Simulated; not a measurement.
# Si4Sm2Ag4, PBE: a self-consistent calculation at fixed positions

Program: an electronic-structure code (development build), plane waves with its own PAW datasets. The cell matches entry 1509716 of the Crystallography Open Database, at 1.037 times its volume per atom.

## Input

Lengths are in Å, energies in eV and positions fractional. Keys for the starting density, mixing and convergence are left out.

```yaml
crystal:
  lattice:
    - [-4.21959823, 4.21959823, 10.81974217]
    - [2.10979912, -2.10979912, 5.40987108]
    - [2.10979912, 2.10979912, -5.40987108]
  atoms:
    - { symbol: Si, position: [0.189, 0.378, 0.0] }
    - { symbol: Si, position: [0.689, 0.378, 0.0] }
    - { symbol: Si, position: [0.311, 0.622, 0.0] }
    - { symbol: Si, position: [0.811, 0.622, 0.0] }
    - { symbol: Sm, position: [0.0, 0.0, 0.0], spin: 5.0 }
    - { symbol: Sm, position: [0.5, 0.0, 0.0], spin: -5.0 }
    - { symbol: Ag, position: [0.375, 0.25, 0.5] }
    - { symbol: Ag, position: [0.875, 0.25, 0.5] }
    - { symbol: Ag, position: [0.125, 0.75, 0.5] }
    - { symbol: Ag, position: [0.625, 0.75, 0.5] }
kpoints:
  mp_grid: { grid: [3, 5, 6], shift: [0.0, 0.5, 0.0] }
magnetization:
  spin_polarized: true
scf:
  occupations: { method: fermi_dirac }
hamiltonian:
  pseudopotentials: { kind: paw }
  xc: pbe
basis:
  ecutwfc: 420
```

## Result

- Free energy: -49397.8606 eV per cell, -4939.7861 eV per atom (its zero depends on the PAW datasets)
- Energy extrapolated to zero smearing: -49397.5954 eV per cell
- Valence electrons: 124
- k-points at the start of the run: 46
- Spin: collinear
- Total spin moment of the cell: about 0.0 μB

Electrons near each atom are the smooth valence density's integral over a sphere (radii in Å: Si 1.40, Sm 1.40, Ag 1.40). The spheres may overlap, only waves up to 11 Å⁻¹ are summed, and the values aren't ionic charges. The spin moments are the program's own, from other spheres that don't overlap.

| Atom | Electrons | Spin moment, μB |
|---|---|---|
| Si 1 | 3.42 | 0.00 |
| Si 2 | 3.42 | 0.00 |
| Si 3 | 3.42 | 0.00 |
| Si 4 | 3.42 | 0.00 |
| Sm 5 | 13.70 | 5.58 |
| Sm 6 | 13.70 | -5.58 |
| Ag 7 | 18.33 | 0.00 |
| Ag 8 | 18.33 | 0.00 |
| Ag 9 | 18.33 | 0.00 |
| Ag 10 | 18.33 | 0.00 |

Long-wave Fourier components of the smooth valence density, as its integral over the cell times exp(-iG·r), in electrons:

| h k l | d, Å | Re | Im |
|---|---|---|---|
| 2 1 -1 | 5.410 | -40.1 | 0.00 |
| 0 1 0 | 3.931 | 16.1 | 0.00 |
| 2 0 -1 | 3.931 | 16.1 | 0.00 |
| 2 0 0 | 3.931 | 16.1 | 0.00 |
| 0 1 -1 | 3.931 | 16.1 | 0.00 |
| 0 0 1 | 2.984 | -28.8 | 0.00 |
| 2 -1 0 | 2.984 | -28.8 | 0.00 |
| 2 2 -1 | 2.742 | 18.0 | 0.00 |
| 4 1 -2 | 2.742 | 18.0 | 0.00 |
| 4 1 -1 | 2.742 | 18.0 | 0.00 |
| 2 2 -2 | 2.742 | 18.0 | 0.00 |
| 4 2 -2 | 2.705 | 58.9 | 0.00 |
| 2 1 0 | 2.613 | 60.1 | 0.00 |
| 4 0 -1 | 2.613 | 60.1 | 0.00 |

This state isn't known to be the ground state. An open f shell has many self-consistent states, and a run often ends in a higher one.
